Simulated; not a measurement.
# Rh8B4, revPBE: a self-consistent calculation at fixed positions

Program: an electronic-structure code (development build), plane waves with its own PAW datasets. The cell is strained, with displaced atoms. It was generated, and needn't be a real material.

## Input

Lengths are in Å, energies in eV and positions fractional. Keys for the starting density, mixing and convergence are left out.

```yaml
crystal:
  lattice:
    - [5.550656, 0.001939, -0.004243]
    - [0.001424, 4.070255, 0.003713]
    - [-0.005825, 0.006941, 7.619552]
  atoms:
    - { symbol: Rh, position: [0.141132, 0.259798, 0.571421] }
    - { symbol: Rh, position: [0.308655, 0.713121, 0.107992] }
    - { symbol: Rh, position: [0.632187, 0.230036, 0.917224] }
    - { symbol: Rh, position: [0.817976, 0.769225, 0.426637] }
    - { symbol: Rh, position: [0.017333, 0.225981, 0.168086] }
    - { symbol: Rh, position: [0.466367, 0.796567, 0.721071] }
    - { symbol: Rh, position: [0.534529, 0.234054, 0.273933] }
    - { symbol: Rh, position: [0.96393, 0.785376, 0.79537] }
    - { symbol: B, position: [0.683717, 0.284189, 0.611994] }
    - { symbol: B, position: [0.765939, 0.763865, 0.122066] }
    - { symbol: B, position: [0.229289, 0.241524, 0.896542] }
    - { symbol: B, position: [0.295732, 0.785374, 0.393708] }
kpoints:
  mp_grid: { grid: [3, 5, 3], shift: [0.5, 0.5, 0.0] }
magnetization:
  spin_polarized: false
scf:
  occupations: { method: methfessel_paxton, width: 0.025 }
  lower_state_search: "off"
hamiltonian:
  pseudopotentials: { kind: paw }
  xc: revpbe
basis:
  ecutwfc: 420
```

## Result

- Free energy: -51888.1228 eV per cell, -4324.0102 eV per atom (its zero depends on the PAW datasets)
- Energy extrapolated to zero smearing: -51888.1229 eV per cell
- Valence electrons: 148
- k-points at the start of the run: 23
- Spin: not polarised

Electrons near each atom are the smooth valence density's integral over a sphere (radii in Å: Rh 1.40, B 1.15). The spheres may overlap, only waves up to 11 Å⁻¹ are summed, and the values aren't ionic charges.

| Atom | Electrons |
|---|---|
| Rh 1 | 15.98 |
| Rh 2 | 16.22 |
| Rh 3 | 16.22 |
| Rh 4 | 16.03 |
| Rh 5 | 16.11 |
| Rh 6 | 16.09 |
| Rh 7 | 16.10 |
| Rh 8 | 15.97 |
| B 9 | 2.29 |
| B 10 | 2.35 |
| B 11 | 2.40 |
| B 12 | 2.33 |

Long-wave Fourier components of the smooth valence density, as its integral over the cell times exp(-iG·r), in electrons:

| h k l | d, Å | Re | Im |
|---|---|---|---|
| 0 0 1 | 7.620 | 4.50 | -1.06 |
| 1 0 0 | 5.551 | -0.67 | 0.80 |
| 1 0 -1 | 4.490 | -7.21 | -3.20 |
| 1 0 1 | 4.483 | -9.56 | -1.99 |
| 0 1 0 | 4.070 | 9.63 | -1.00 |
| 0 0 2 | 3.810 | -15.2 | -6.08 |
| 0 1 1 | 3.593 | -17.5 | 0.09 |
| 0 1 -1 | 3.587 | 16.5 | -8.46 |
| 1 1 0 | 3.283 | 0.33 | 6.01 |
| 1 -1 0 | 3.281 | -0.36 | 3.42 |
| 1 0 -2 | 3.143 | 38.8 | 7.83 |
| 1 0 2 | 3.139 | -22.6 | -6.45 |
| 1 -1 -1 | 3.016 | -24.6 | -1.89 |
| 1 1 1 | 3.016 | 28.2 | -0.28 |

This state isn't known to be the ground state.
